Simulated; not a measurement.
# Pb2Pt6, r2SCANh: a self-consistent calculation at fixed positions

Program: an electronic-structure code (development build), plane waves with its own PAW datasets. The cell is strained, with displaced atoms. It was generated, and needn't be a real material.

## Input

Lengths are in Å, energies in eV and positions fractional. Keys for the starting density, mixing and convergence are left out.

```yaml
crystal:
  lattice:
    - [4.147598, -0.012195, -4.022493]
    - [-0.028519, 4.052656, -0.016324]
    - [4.126095, -0.044843, 4.00099]
  atoms:
    - { symbol: Pb, position: [0.012011, 0.985763, 0.027853] }
    - { symbol: Pb, position: [0.486869, 0.997367, 0.532465] }
    - { symbol: Pt, position: [0.26541, 0.467218, 0.780029] }
    - { symbol: Pt, position: [0.773222, 0.467642, 0.236743] }
    - { symbol: Pt, position: [0.985235, 0.979312, 0.499625] }
    - { symbol: Pt, position: [0.495542, 0.017256, 0.993136] }
    - { symbol: Pt, position: [0.238034, 0.530545, 0.246496] }
    - { symbol: Pt, position: [0.711233, 0.528764, 0.736259] }
kpoints:
  mp_grid: { grid: [2, 3, 2], shift: [0, 0, 0] }
magnetization:
  spin_polarized: false
scf:
  occupations: { method: gaussian, width: 0.072 }
hamiltonian:
  pseudopotentials: { kind: paw }
  xc: r2scanh
basis:
  ecutwfc: 500
```

## Result

The hybrid ran on the mesh above. Its free energy and density were then corrected to a 3×5×3 mesh, by adding the change that an r2SCAN run showed between the two meshes.

- Free energy: -99051.4479 eV per cell, -12381.4310 eV per atom (its zero depends on the PAW datasets)
- Valence electrons: 136
- k-points at the start of the run: 8
- Spin: not polarised

Electrons near each atom are the smooth valence density's integral over a sphere (radii in Å: Pb 1.40, Pt 1.40). The spheres may overlap, only waves up to 11 Å⁻¹ are summed, and the values aren't ionic charges.

| Atom | Electrons |
|---|---|
| Pb 1 | 12.28 |
| Pb 2 | 12.26 |
| Pt 3 | 17.22 |
| Pt 4 | 17.10 |
| Pt 5 | 17.07 |
| Pt 6 | 17.18 |
| Pt 7 | 17.15 |
| Pt 8 | 17.16 |

Long-wave Fourier components of the smooth valence density, as its integral over the cell times exp(-iG·r), in electrons:

| h k l | d, Å | Re | Im |
|---|---|---|---|
| 1 0 0 | 5.775 | -1.87 | -1.30 |
| 0 0 1 | 5.744 | 3.25 | 0.68 |
| 1 0 1 | 4.136 | -8.00 | -16.4 |
| 0 1 0 | 4.052 | -7.12 | 0.82 |
| 1 0 -1 | 4.012 | -8.04 | 7.30 |
| 0 1 -1 | 3.336 | -2.68 | -3.97 |
| 1 -1 0 | 3.323 | 1.24 | -3.15 |
| 1 1 0 | 3.311 | 1.30 | 2.76 |
| 0 1 1 | 3.287 | -2.05 | -2.11 |
| 1 -1 1 | 2.915 | -7.23 | 11.2 |
| 2 0 0 | 2.888 | -5.06 | 1.19 |
| 1 1 1 | 2.875 | -6.55 | -3.96 |
| 0 0 2 | 2.872 | -6.65 | -4.49 |
| 1 1 -1 | 2.863 | -7.09 | 6.98 |

This state isn't known to be the ground state.
